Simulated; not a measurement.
# SnMnCo2, a composed functional: a self-consistent calculation at fixed positions

Program: an electronic-structure code (development build), plane waves with its own PAW datasets. The cell matches entry 1525316 of the Crystallography Open Database, at 1.046 times its volume per atom.

## Input

Lengths are in Å, energies in eV and positions fractional. Keys for the starting density, mixing and convergence are left out.

```yaml
crystal:
  lattice:
    - [0.0, 3.050132, 3.050132]
    - [3.050132, 0.0, 3.050132]
    - [3.050132, 3.050132, 0.0]
  atoms:
    - { symbol: Sn, position: [0.5, 0.5, 0.5] }
    - { symbol: Mn, position: [0.0, 0.0, 0.0] }
    - { symbol: Co, position: [0.25, 0.25, 0.25] }
    - { symbol: Co, position: [0.75, 0.75, 0.75] }
kpoints:
  mp_grid: { grid: [5, 5, 5], shift: [0.0, 0.0, 0.0] }
magnetization:
  spin_polarized: false
scf:
  occupations: { method: cold, width: 0.087 }
  lower_state_search: "off"
hamiltonian:
  pseudopotentials: { kind: paw }
  xc: { exchange: { rpw86: 0.11, pbe: 0.89 }, correlation: pbe }
basis:
  ecutwfc: 420
```

## Result

- Free energy: -20187.5137 eV per cell, -5046.8784 eV per atom (its zero depends on the PAW datasets)
- Energy extrapolated to zero smearing: -20187.5159 eV per cell
- Valence electrons: 63
- k-points at the start of the run: 10
- Spin: not polarised

Electrons near each atom are the smooth valence density's integral over a sphere (radii in Å: Sn 1.40, Mn 1.40, Co 1.39). The spheres may overlap, only waves up to 11 Å⁻¹ are summed, and the values aren't ionic charges.

| Atom | Electrons |
|---|---|
| Sn 1 | 12.55 |
| Mn 2 | 14.49 |
| Co 3 | 16.67 |
| Co 4 | 16.67 |

Long-wave Fourier components of the smooth valence density, as its integral over the cell times exp(-iG·r), in electrons:

| h k l | d, Å | Re | Im |
|---|---|---|---|
| 0 0 1 | 3.522 | 2.14 | 0.00 |
| 0 1 0 | 3.522 | 2.14 | 0.00 |
| 1 0 0 | 3.522 | 2.14 | 0.00 |
| 1 1 1 | 3.522 | 2.14 | 0.00 |
| 0 1 1 | 3.050 | -6.70 | 0.00 |
| 1 0 1 | 3.050 | -6.70 | 0.00 |
| 1 1 0 | 3.050 | -6.70 | 0.00 |
| 0 1 -1 | 2.157 | 34.1 | 0.00 |
| 1 0 -1 | 2.157 | 34.1 | 0.00 |
| 1 1 2 | 2.157 | 34.1 | 0.00 |
| 1 2 1 | 2.157 | 34.1 | 0.00 |
| 1 -1 0 | 2.157 | 34.1 | 0.00 |
| 2 1 1 | 2.157 | 34.1 | 0.00 |
| 0 1 2 | 1.839 | 2.17 | 0.00 |

This state isn't known to be the ground state.
